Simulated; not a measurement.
# MgNi4Ge5, a composed functional: a self-consistent calculation at fixed positions

Program: an electronic-structure code (development build), plane waves with its own PAW datasets. The system is an isolated atom, molecule or cluster in a periodic box.

## Input

Lengths are in Å, energies in eV and positions fractional. Keys for the starting density, mixing and convergence are left out.

```yaml
crystal:
  lattice:
    - [15.859188, 0.0, 0.0]
    - [0.0, 15.859188, 0.0]
    - [0.0, 0.0, 15.859188]
  atoms:
    - { symbol: Mg, position: [0.5, 0.5, 0.5] }
    - { symbol: Ni, position: [0.441157821, 0.378278305, 0.392795817], spin: 2 }
    - { symbol: Ni, position: [0.366797039, 0.5, 0.600346702], spin: 2 }
    - { symbol: Ge, position: [0.388660115, 0.378278305, 0.528646173] }
    - { symbol: Ni, position: [0.441157821, 0.621721695, 0.392795817], spin: 2 }
    - { symbol: Ge, position: [0.388660115, 0.621721695, 0.528646173] }
    - { symbol: Ni, position: [0.560344104, 0.5, 0.347873503], spin: 2 }
    - { symbol: Ge, position: [0.582207181, 0.378278305, 0.419574032] }
    - { symbol: Ge, position: [0.61284181, 0.5, 0.627124917] }
    - { symbol: Ge, position: [0.582207181, 0.621721695, 0.419574032] }
kpoints:
  mp_grid: { grid: [1, 1, 1], shift: [0.0, 0.0, 0.0] }
magnetization:
  spin_polarized: true
scf:
  occupations: { method: fermi_dirac }
hamiltonian:
  pseudopotentials: { kind: paw }
  xc: { exchange: b88, correlation: pbe }
basis:
  ecutwfc: 420
```

## Result

- Free energy: -46831.6310 eV per cell, -4683.1631 eV per atom (its zero depends on the PAW datasets)
- Energy extrapolated to zero smearing: -46831.4722 eV per cell
- Valence electrons: 152
- k-points at the start of the run: 1
- Spin: collinear
- Total spin moment of the cell: about -0.1 μB

Electrons near each atom are the smooth valence density's integral over a sphere (radii in Å: Mg 1.40, Ni 1.38, Ge 1.40). The spheres may overlap, only waves up to 11 Å⁻¹ are summed, and the values aren't ionic charges. The spin moments are the program's own, from other spheres that don't overlap.

| Atom | Electrons | Spin moment, μB |
|---|---|---|
| Mg 1 | 9.29 | 0.00 |
| Ni 2 | 17.42 | 0.04 |
| Ni 3 | 17.45 | -0.02 |
| Ge 4 | 12.81 | 0.00 |
| Ni 5 | 17.42 | 0.04 |
| Ge 6 | 12.81 | 0.00 |
| Ni 7 | 17.51 | 0.02 |
| Ge 8 | 12.83 | 0.01 |
| Ge 9 | 12.37 | -0.09 |
| Ge 10 | 12.83 | 0.01 |

Long-wave Fourier components of the smooth valence density, as its integral over the cell times exp(-iG·r), in electrons:

| h k l | d, Å | Re | Im |
|---|---|---|---|
| 0 0 1 | 15.859 | -123 | -24.8 |
| 0 1 0 | 15.859 | -124 | 0.00 |
| 1 0 0 | 15.859 | -127 | -14.6 |
| 0 1 1 | 11.214 | 99.6 | 16.1 |
| 0 1 -1 | 11.214 | 99.6 | -16.1 |
| 1 0 1 | 11.214 | 111 | 43.2 |
| 1 0 -1 | 11.214 | 94.0 | -11.2 |
| 1 1 0 | 11.214 | 104 | 9.80 |
| 1 -1 0 | 11.214 | 104 | 9.80 |
| 1 1 1 | 9.156 | -90.4 | -30.7 |
| 1 1 -1 | 9.156 | -74.8 | 7.52 |
| 1 -1 1 | 9.156 | -90.4 | -30.7 |
| 1 -1 -1 | 9.156 | -74.8 | 7.52 |
| 0 0 2 | 7.930 | 54.8 | 33.3 |

This state isn't known to be the ground state.
